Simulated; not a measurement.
# Ga4As4H2Al2Sr, a composed functional: a self-consistent calculation at fixed positions

Program: an electronic-structure code (development build), plane waves with its own PAW datasets. The cell is a stack of two films. It was generated, and needn't be a real material.

## Input

Lengths are in Å, energies in eV and positions fractional. Keys for the starting density, mixing and convergence are left out.

```yaml
crystal:
  lattice:
    - [4.232922, 0.00772, -0.005962]
    - [2.123144, 3.680045, 0.013284]
    - [-0.024073, 0.075834, 17.077278]
  atoms:
    - { symbol: Ga, position: [0.496461, 0.554513, 0.060939] }
    - { symbol: Ga, position: [0.854439, 0.901653, 0.234662] }
    - { symbol: Ga, position: [0.194346, 0.220574, 0.397509] }
    - { symbol: Ga, position: [0.523348, 0.570897, 0.570363] }
    - { symbol: As, position: [0.855048, 0.89763, 0.10214] }
    - { symbol: As, position: [0.157064, 0.247252, 0.270617] }
    - { symbol: As, position: [0.513656, 0.562553, 0.439564] }
    - { symbol: As, position: [0.854128, 0.899973, 0.603611] }
    - { symbol: H, position: [0.281725, 0.632452, 0.803561] }
    - { symbol: H, position: [0.612822, 0.961139, 0.746113] }
    - { symbol: Al, position: [0.274436, 0.648688, 0.917676] }
    - { symbol: Al, position: [0.6135, 0.958522, 0.943439] }
    - { symbol: Sr, position: [0.942211, 0.298836, 0.776649] }
kpoints:
  mp_grid: { grid: [5, 5, 1], shift: [0.0, 0.0, 0.0] }
magnetization:
  spin_polarized: false
scf:
  occupations: { method: fermi_dirac, width: 0.089 }
  lower_state_search: "off"
hamiltonian:
  pseudopotentials: { kind: paw }
  xc:
    exchange: { pbe: { weight: 1.0, kappa: 0.794, mu: 0.117 } }
    correlation: { pbe: { weight: 1.0, beta: 0.0583 } }
basis:
  ecutwfc: 420
```

## Result

- Free energy: -38726.7052 eV per cell, -2978.9773 eV per atom (its zero depends on the PAW datasets)
- Energy extrapolated to zero smearing: -38726.6447 eV per cell
- Valence electrons: 130
- k-points at the start of the run: 13
- Spin: not polarised

Electrons near each atom are the smooth valence density's integral over a sphere (radii in Å: Ga 1.40, As 1.40, H 0.66, Al 1.40, Sr 1.40). The spheres may overlap, only waves up to 11 Å⁻¹ are summed, and the values aren't ionic charges.

| Atom | Electrons |
|---|---|
| Ga 1 | 12.07 |
| Ga 2 | 12.23 |
| Ga 3 | 12.32 |
| Ga 4 | 12.26 |
| As 5 | 14.26 |
| As 6 | 14.34 |
| As 7 | 14.27 |
| As 8 | 14.04 |
| H 9 | 0.61 |
| H 10 | 0.58 |
| Al 11 | 2.28 |
| Al 12 | 2.15 |
| Sr 13 | 8.03 |

Long-wave Fourier components of the smooth valence density, as its integral over the cell times exp(-iG·r), in electrons:

| h k l | d, Å | Re | Im |
|---|---|---|---|
| 0 0 1 | 17.077 | -17.2 | -25.9 |
| 0 0 2 | 8.538 | 5.45 | -15.2 |
| 0 0 3 | 5.692 | -0.91 | -3.50 |
| 0 0 4 | 4.269 | -4.42 | -20.1 |
| 0 1 0 | 3.676 | -1.53 | 6.52 |
| 1 1 0 | 3.674 | 11.0 | 3.18 |
| 1 0 0 | 3.663 | 2.11 | 10.6 |
| 0 1 1 | 3.600 | 1.93 | -1.61 |
| 1 1 1 | 3.593 | 4.27 | 23.3 |
| 1 1 -1 | 3.591 | -3.78 | 2.06 |
| 0 1 -1 | 3.587 | 14.4 | 12.2 |
| 1 0 -1 | 3.586 | 16.3 | 13.3 |
| 1 0 1 | 3.576 | -1.73 | 0.32 |
| 0 0 5 | 3.415 | 17.3 | -23.0 |

This state isn't known to be the ground state.
